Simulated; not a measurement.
# O6Ti2Hg2, PBE: a self-consistent calculation at fixed positions

Program: an electronic-structure code (development build), plane waves with its own PAW datasets. The cell is disordered. It was generated, and needn't be a real material.

## Input

Lengths are in Å, energies in eV and positions fractional. Keys for the starting density, mixing and convergence are left out.

```yaml
crystal:
  lattice:
    - [5.34094, 0.849332, 0.190521]
    - [0.304109, 4.749125, -0.446932]
    - [-0.654504, 0.147035, 4.736112]
  atoms:
    - { symbol: O, position: [0.086227, 0.403, 0.175993] }
    - { symbol: O, position: [0.992507, 0.096639, 0.267811] }
    - { symbol: O, position: [0.78552, 0.593016, 0.269994] }
    - { symbol: O, position: [0.057878, 0.739776, 0.352631] }
    - { symbol: O, position: [0.677524, 0.261762, 0.337905] }
    - { symbol: O, position: [0.348362, 0.919153, 0.941478] }
    - { symbol: Ti, position: [0.433267, 0.924943, 0.441117] }
    - { symbol: Ti, position: [0.03773, 0.394901, 0.677604] }
    - { symbol: Hg, position: [0.535083, 0.475119, 0.825385] }
    - { symbol: Hg, position: [0.826635, 0.957315, 0.862964] }
kpoints:
  mp_grid: { grid: [4, 4, 4], shift: [0.5, 0.5, 0.0] }
magnetization:
  spin_polarized: false
scf:
  occupations: { method: fermi_dirac }
  lower_state_search: "off"
hamiltonian:
  pseudopotentials: { kind: paw }
  xc: pbe
basis:
  ecutwfc: 420
```

## Result

- Free energy: -36012.6350 eV per cell, -3601.2635 eV per atom (its zero depends on the PAW datasets)
- Energy extrapolated to zero smearing: -36012.5185 eV per cell
- Valence electrons: 100
- k-points at the start of the run: 32
- Spin: not polarised

Electrons near each atom are the smooth valence density's integral over a sphere (radii in Å: O 0.95, Ti 1.40, Hg 1.40). The spheres may overlap, only waves up to 11 Å⁻¹ are summed, and the values aren't ionic charges.

| Atom | Electrons |
|---|---|
| O 1 | 5.48 |
| O 2 | 5.52 |
| O 3 | 5.48 |
| O 4 | 5.50 |
| O 5 | 5.45 |
| O 6 | 5.49 |
| Ti 7 | 10.52 |
| Ti 8 | 10.66 |
| Hg 9 | 18.75 |
| Hg 10 | 18.76 |

Long-wave Fourier components of the smooth valence density, as its integral over the cell times exp(-iG·r), in electrons:

| h k l | d, Å | Re | Im |
|---|---|---|---|
| 1 0 0 | 5.266 | 2.50 | 13.6 |
| 0 0 1 | 4.755 | 5.26 | 10.1 |
| 0 1 0 | 4.661 | 0.14 | -0.28 |
| 1 1 0 | 3.924 | 5.97 | -1.25 |
| 1 0 -1 | 3.683 | 4.01 | 16.6 |
| 0 1 -1 | 3.418 | 0.05 | 5.44 |
| 1 0 1 | 3.393 | -6.86 | -2.89 |
| 0 1 1 | 3.246 | 2.41 | -3.68 |
| 1 1 -1 | 3.195 | 17.2 | -0.42 |
| 1 -1 0 | 3.175 | 2.34 | 5.15 |
| 1 1 1 | 2.882 | 1.93 | 14.0 |
| 1 -1 -1 | 2.658 | 24.5 | -9.25 |
| 2 0 0 | 2.633 | 14.9 | 2.76 |
| 1 -1 1 | 2.623 | 6.51 | 17.5 |

This state isn't known to be the ground state.
